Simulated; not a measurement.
# Ir4Er2, PBE: a self-consistent calculation at fixed positions

Program: an electronic-structure code (development build), plane waves with its own PAW datasets. The cell is strained, with displaced atoms. It was generated, and needn't be a real material.

## Input

Lengths are in Å, energies in eV and positions fractional. Keys for the starting density, mixing and convergence are left out.

```yaml
crystal:
  lattice:
    - [-0.06333, 3.78207, 3.79994]
    - [3.733332, -0.019564, 3.756174]
    - [3.767291, 3.772263, -0.053523]
  atoms:
    - { symbol: Ir, position: [0.626297, 0.628005, 0.613295] }
    - { symbol: Ir, position: [0.1266, 0.613365, 0.620851] }
    - { symbol: Ir, position: [0.624267, 0.639482, 0.139117] }
    - { symbol: Ir, position: [0.626625, 0.120413, 0.62058] }
    - { symbol: Er, position: [0.042335, 0.008841, 0.999755] }
    - { symbol: Er, position: [0.277922, 0.223082, 0.230031] }
kpoints:
  mp_grid: { grid: [4, 4, 4], shift: [0.5, 0.0, 0.5] }
magnetization:
  spin_polarized: false
scf:
  occupations: { method: fermi_dirac }
  lower_state_search: "off"
hamiltonian:
  pseudopotentials: { kind: paw }
  xc: pbe
basis:
  ecutwfc: 420
```

## Result

- Free energy: -71917.1109 eV per cell, -11986.1852 eV per atom (its zero depends on the PAW datasets)
- Energy extrapolated to zero smearing: -71916.5181 eV per cell
- Valence electrons: 112
- k-points at the start of the run: 32
- Spin: not polarised

Electrons near each atom are the smooth valence density's integral over a sphere (radii in Å: Ir 1.40, Er 1.40). The spheres may overlap, only waves up to 11 Å⁻¹ are summed, and the values aren't ionic charges.

| Atom | Electrons |
|---|---|
| Ir 1 | 16.12 |
| Ir 2 | 16.08 |
| Ir 3 | 16.12 |
| Ir 4 | 16.10 |
| Er 5 | 20.11 |
| Er 6 | 20.11 |

Long-wave Fourier components of the smooth valence density, as its integral over the cell times exp(-iG·r), in electrons:

| h k l | d, Å | Re | Im |
|---|---|---|---|
| 1 0 0 | 4.423 | -4.56 | -3.54 |
| 0 0 1 | 4.407 | -0.63 | -0.97 |
| 0 1 0 | 4.355 | 2.80 | 0.64 |
| 1 1 1 | 4.325 | -4.39 | -5.51 |
| 1 1 0 | 3.804 | -3.22 | -5.13 |
| 1 0 1 | 3.787 | 1.25 | -3.52 |
| 0 1 1 | 3.781 | 4.02 | -5.86 |
| 1 0 -1 | 2.717 | 25.9 | -9.22 |
| 0 1 -1 | 2.687 | 26.7 | -0.58 |
| 1 -1 0 | 2.686 | 25.6 | -5.34 |
| 2 1 1 | 2.680 | 24.3 | -10.4 |
| 1 1 2 | 2.665 | 25.8 | 1.94 |
| 1 2 1 | 2.648 | 24.6 | -2.89 |
| 1 1 -1 | 2.308 | 20.6 | -25.1 |

This state isn't known to be the ground state.
